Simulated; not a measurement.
# Ba2Ti2O6, LDA +U: a self-consistent calculation at fixed positions

Program: an electronic-structure code (development build), plane waves with its own PAW datasets. The cell matches entry 9015236 of the Crystallography Open Database, at 1.007 times its volume per atom.

## Input

Lengths are in Å, energies in eV and positions fractional. Keys for the starting density, mixing and convergence are left out.

```yaml
crystal:
  lattice:
    - [4.01333182, 0.0, 0.0]
    - [0.01099598, 4.01331177, 0.0]
    - [0.02199196, 0.02193182, 8.02660349]
  atoms:
    - { symbol: Ba, position: [0.0, 0.0, 0.0], spin: 0.0 }
    - { symbol: Ba, position: [0.0, 0.0, 0.5], spin: 0.0 }
    - { symbol: Ti, position: [0.4853, 0.4853, 0.24265], spin: 1.0 }
    - { symbol: Ti, position: [0.4853, 0.4853, 0.74265], spin: 1.0 }
    - { symbol: O, position: [0.5088, 0.5088, 0.00925], spin: 0.0 }
    - { symbol: O, position: [0.5088, 0.5088, 0.50925], spin: 0.0 }
    - { symbol: O, position: [0.0185, 0.5088, 0.2544], spin: 0.0 }
    - { symbol: O, position: [0.0185, 0.5088, 0.7544], spin: 0.0 }
    - { symbol: O, position: [0.5088, 0.0185, 0.2544], spin: 0.0 }
    - { symbol: O, position: [0.5088, 0.0185, 0.7544], spin: 0.0 }
kpoints:
  mp_grid: { grid: [5, 5, 3], shift: [0.5, 0.5, 0.5] }
magnetization:
  spin_polarized: true
scf:
  occupations: { method: fermi_dirac }
  lower_state_search: "off"
hamiltonian:
  pseudopotentials: { kind: paw }
  xc: lda
  hubbard:
    projectors: all-electron-ortho-atomic
    sites: [{ species: Ti, l: d, u_eff: 5.13 }]
basis:
  ecutwfc: 420
```

## Result

- Free energy: -19799.8399 eV per cell, -1979.9840 eV per atom (its zero depends on the PAW datasets)
- Energy extrapolated to zero smearing: -19799.8399 eV per cell
- Valence electrons: 80
- k-points at the start of the run: 24
- Spin: collinear, with every site's spin moment under 0.01 μB

Electrons near each atom are the smooth valence density's integral over a sphere (radii in Å: Ba 1.40, Ti 1.40, O 0.95). The spheres may overlap, only waves up to 11 Å⁻¹ are summed, and the values aren't ionic charges.

| Atom | Electrons |
|---|---|
| Ba 1 | 7.44 |
| Ba 2 | 7.44 |
| Ti 3 | 11.82 |
| Ti 4 | 11.82 |
| O 5 | 5.71 |
| O 6 | 5.71 |
| O 7 | 5.71 |
| O 8 | 5.71 |
| O 9 | 5.71 |
| O 10 | 5.71 |

Long-wave Fourier components of the smooth valence density, as its integral over the cell times exp(-iG·r), in electrons:

| h k l | d, Å | Re | Im |
|---|---|---|---|
| 0 0 2 | 4.013 | -16.9 | -1.68 |
| 1 0 0 | 4.013 | -16.9 | -1.68 |
| 0 1 0 | 4.013 | -16.9 | -1.68 |
| 1 0 2 | 2.842 | 11.0 | 4.61 |
| 0 1 2 | 2.842 | 11.0 | 4.61 |
| 1 1 0 | 2.842 | 11.0 | 4.61 |
| 0 1 -2 | 2.834 | 11.0 | 0.00 |
| 1 0 -2 | 2.834 | 11.0 | 0.00 |
| 1 -1 0 | 2.834 | 11.0 | 0.00 |
| 1 1 2 | 2.323 | 14.1 | -8.15 |
| 1 1 -2 | 2.315 | 14.1 | -2.73 |
| 1 -1 2 | 2.315 | 14.1 | -2.73 |
| 1 -1 -2 | 2.315 | 14.1 | 2.73 |
| 0 0 4 | 2.007 | 29.3 | -1.05 |

This state isn't known to be the ground state.
